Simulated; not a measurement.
# CuSiC4N4, r2SCAN: a self-consistent calculation at fixed positions

Program: an electronic-structure code (development build), plane waves with its own PAW datasets. The cell is a known structure type with other elements put in, then strained and with its atoms displaced. It was generated, and needn't be a real material.

## Input

Lengths are in Å, energies in eV and positions fractional. Keys for the starting density, mixing and convergence are left out.

```yaml
crystal:
  lattice:
    - [5.646649, 0.022962, 0.013362]
    - [0.022962, 5.653676, -0.009595]
    - [0.013362, -0.009595, 5.640662]
  atoms:
    - { symbol: Cu, position: [0.503262, 0.498363, 0.514923] }
    - { symbol: Si, position: [0.999705, 0.998553, 0.981036] }
    - { symbol: C, position: [0.83336, 0.179509, 0.159833] }
    - { symbol: C, position: [0.160734, 0.174638, 0.831237] }
    - { symbol: C, position: [0.171102, 0.846559, 0.174521] }
    - { symbol: C, position: [0.832535, 0.836497, 0.8361] }
    - { symbol: "N", position: [0.718405, 0.299976, 0.278942] }
    - { symbol: "N", position: [0.278422, 0.290284, 0.718647] }
    - { symbol: "N", position: [0.277284, 0.70955, 0.28375] }
    - { symbol: "N", position: [0.70168, 0.699312, 0.687671] }
kpoints:
  mp_grid: { grid: [3, 3, 3], shift: [0.0, 0.0, 0.5] }
magnetization:
  spin_polarized: false
scf:
  occupations: { method: gaussian, width: 0.1777 }
  lower_state_search: "off"
hamiltonian:
  pseudopotentials: { kind: paw }
  xc: r2scan
basis:
  ecutwfc: 500
```

## Result

- Free energy: -9807.1899 eV per cell, -980.7190 eV per atom (its zero depends on the PAW datasets)
- Energy extrapolated to zero smearing: -9807.1268 eV per cell
- Valence electrons: 59
- k-points at the start of the run: 14
- Spin: not polarised

Electrons near each atom are the smooth valence density's integral over a sphere (radii in Å: Cu 1.40, Si 1.40, C 1.06, N 1.02). The spheres may overlap, only waves up to 11 Å⁻¹ are summed, and the values aren't ionic charges.

| Atom | Electrons |
|---|---|
| Cu 1 | 18.63 |
| Si 2 | 6.30 |
| C 3 | 4.89 |
| C 4 | 5.09 |
| C 5 | 4.88 |
| C 6 | 4.39 |
| N 7 | 5.30 |
| N 8 | 5.34 |
| N 9 | 5.27 |
| N 10 | 4.91 |

Long-wave Fourier components of the smooth valence density, as its integral over the cell times exp(-iG·r), in electrons:

| h k l | d, Å | Re | Im |
|---|---|---|---|
| 0 1 0 | 5.654 | -13.1 | -0.42 |
| 1 0 0 | 5.646 | -11.7 | 0.38 |
| 0 0 1 | 5.641 | -12.2 | 1.81 |
| 1 1 0 | 4.011 | 21.9 | -1.38 |
| 1 0 1 | 4.000 | 21.8 | -2.05 |
| 0 1 -1 | 4.000 | 21.5 | 0.34 |
| 0 1 1 | 3.986 | 22.2 | -2.16 |
| 1 0 -1 | 3.981 | 21.5 | 0.89 |
| 1 -1 0 | 3.979 | 21.6 | -0.44 |
| 1 1 1 | 3.271 | -12.2 | -17.0 |
| 1 1 -1 | 3.268 | -12.0 | 18.1 |
| 1 -1 1 | 3.260 | -14.1 | 21.7 |
| 1 -1 -1 | 3.243 | -12.2 | -20.3 |
| 0 2 0 | 2.827 | 0.28 | 0.76 |

This state isn't known to be the ground state.
